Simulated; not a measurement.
# RbF6Nb, r2SCAN: a self-consistent calculation at fixed positions

Program: an electronic-structure code (development build), plane waves with its own PAW datasets. The cell is a known structure type with other elements put in, at an estimated volume. It was generated, and needn't be a real material.

## Input

Lengths are in Å, energies in eV and positions fractional. Keys for the starting density, mixing and convergence are left out.

```yaml
crystal:
  lattice:
    - [3.930923, 2.269521, 2.719233]
    - [-3.930923, 2.269521, 2.719233]
    - [0.0, -4.539042, 2.719233]
  atoms:
    - { symbol: Rb, position: [0.0, 0.0, 0.0] }
    - { symbol: F, position: [0.208, 0.5809, 0.3068] }
    - { symbol: F, position: [0.3068, 0.208, 0.5809] }
    - { symbol: F, position: [0.5809, 0.3068, 0.208] }
    - { symbol: F, position: [0.792, 0.4191, 0.6932] }
    - { symbol: F, position: [0.6932, 0.792, 0.4191] }
    - { symbol: F, position: [0.4191, 0.6932, 0.792] }
    - { symbol: Nb, position: [0.5, 0.5, 0.5] }
kpoints:
  mp_grid: { grid: [4, 4, 4], shift: [0.5, 0.5, 0.5] }
magnetization:
  spin_polarized: false
scf:
  occupations: { method: fermi_dirac }
  lower_state_search: "off"
hamiltonian:
  pseudopotentials: { kind: paw }
  xc: r2scan
basis:
  ecutwfc: 500
```

## Result

- Free energy: -12709.8836 eV per cell, -1588.7354 eV per atom (its zero depends on the PAW datasets)
- Energy extrapolated to zero smearing: -12709.8836 eV per cell
- Valence electrons: 64
- k-points at the start of the run: 12
- Spin: not polarised

Electrons near each atom are the smooth valence density's integral over a sphere (radii in Å: Rb 1.40, F 0.96, Nb 1.40). The spheres may overlap, only waves up to 11 Å⁻¹ are summed, and the values aren't ionic charges.

| Atom | Electrons |
|---|---|
| Rb 1 | 7.43 |
| F 2 | 6.78 |
| F 3 | 6.78 |
| F 4 | 6.78 |
| F 5 | 6.78 |
| F 6 | 6.78 |
| F 7 | 6.78 |
| Nb 8 | 12.64 |

Long-wave Fourier components of the smooth valence density, as its integral over the cell times exp(-iG·r), in electrons:

| h k l | d, Å | Re | Im |
|---|---|---|---|
| 0 0 1 | 5.227 | -15.7 | 0.00 |
| 0 1 0 | 5.227 | -15.7 | 0.00 |
| 1 0 0 | 5.227 | -15.7 | 0.00 |
| 1 -1 0 | 3.931 | 13.2 | 0.00 |
| 0 1 -1 | 3.931 | 13.2 | 0.00 |
| 1 0 -1 | 3.931 | 13.2 | 0.00 |
| 0 1 1 | 3.499 | 12.6 | 0.00 |
| 1 0 1 | 3.499 | 12.6 | 0.00 |
| 1 1 0 | 3.499 | 12.6 | 0.00 |
| 1 -1 1 | 3.142 | -8.09 | 0.00 |
| 1 -1 -1 | 3.142 | -8.09 | 0.00 |
| 1 1 -1 | 3.142 | -8.09 | 0.00 |
| 1 1 1 | 2.719 | 23.5 | 0.00 |
| 0 0 2 | 2.614 | -2.03 | 0.00 |

This state isn't known to be the ground state.
